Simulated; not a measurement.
# Rh6Sb4Zn, PBE: a self-consistent calculation at fixed positions

Program: an electronic-structure code (development build), plane waves with its own PAW datasets. The cell is a known structure type with other elements put in, at an estimated volume. It was generated, and needn't be a real material.

## Input

Lengths are in Å, energies in eV and positions fractional. Keys for the starting density, mixing and convergence are left out.

```yaml
crystal:
  lattice:
    - [3.811944, 6.602478, 0.0]
    - [-3.811944, 6.602478, 0.0]
    - [0.0, 0.0, 3.816825]
  atoms:
    - { symbol: Rh, position: [0.1925, 0.615, 0.5] }
    - { symbol: Rh, position: [0.615, 0.1925, 0.5] }
    - { symbol: Rh, position: [0.1925, 0.1925, 0.5] }
    - { symbol: Rh, position: [0.5344, 0.9312, 0.0] }
    - { symbol: Rh, position: [0.9312, 0.5344, 0.0] }
    - { symbol: Rh, position: [0.5344, 0.5344, 0.0] }
    - { symbol: Sb, position: [0.3333, 0.3334, 0.0] }
    - { symbol: Zn, position: [0.0, 0.0, 0.0] }
    - { symbol: Sb, position: [0.814, 0.372, 0.5] }
    - { symbol: Sb, position: [0.372, 0.814, 0.5] }
    - { symbol: Sb, position: [0.814, 0.814, 0.5] }
kpoints:
  mp_grid: { grid: [3, 3, 5], shift: [0.0, 0.0, 0.5] }
magnetization:
  spin_polarized: false
scf:
  occupations: { method: fermi_dirac, width: 0.0933 }
  lower_state_search: "off"
hamiltonian:
  pseudopotentials: { kind: paw }
  xc: pbe
basis:
  ecutwfc: 420
```

## Result

- Free energy: -67677.3953 eV per cell, -6152.4905 eV per atom (its zero depends on the PAW datasets)
- Energy extrapolated to zero smearing: -67677.3149 eV per cell
- Valence electrons: 174
- k-points at the start of the run: 12
- Spin: not polarised

Electrons near each atom are the smooth valence density's integral over a sphere (radii in Å: Rh 1.40, Sb 1.40, Zn 1.40). The spheres may overlap, only waves up to 11 Å⁻¹ are summed, and the values aren't ionic charges.

| Atom | Electrons |
|---|---|
| Rh 1 | 16.43 |
| Rh 2 | 16.43 |
| Rh 3 | 16.43 |
| Rh 4 | 16.40 |
| Rh 5 | 16.40 |
| Rh 6 | 16.40 |
| Sb 7 | 13.48 |
| Zn 8 | 10.93 |
| Sb 9 | 13.44 |
| Sb 10 | 13.44 |
| Sb 11 | 13.44 |

Long-wave Fourier components of the smooth valence density, as its integral over the cell times exp(-iG·r), in electrons:

| h k l | d, Å | Re | Im |
|---|---|---|---|
| 0 1 0 | 6.603 | -11.1 | -2.20 |
| 1 0 0 | 6.603 | -11.1 | -2.20 |
| 1 1 0 | 6.603 | -11.1 | 2.20 |
| 0 0 1 | 3.817 | -11.5 | 0.00 |
| 1 2 0 | 3.812 | -6.50 | -0.01 |
| 1 -1 0 | 3.812 | -6.50 | 0.01 |
| 2 1 0 | 3.812 | -6.50 | 0.00 |
| 0 1 1 | 3.304 | -8.44 | 4.87 |
| 0 1 -1 | 3.304 | -8.44 | 4.87 |
| 1 0 1 | 3.304 | -8.44 | 4.87 |
| 1 0 -1 | 3.304 | -8.44 | 4.87 |
| 1 1 1 | 3.304 | -8.44 | -4.87 |
| 1 1 -1 | 3.304 | -8.44 | -4.87 |
| 0 2 0 | 3.301 | 3.05 | 3.76 |

This state isn't known to be the ground state.
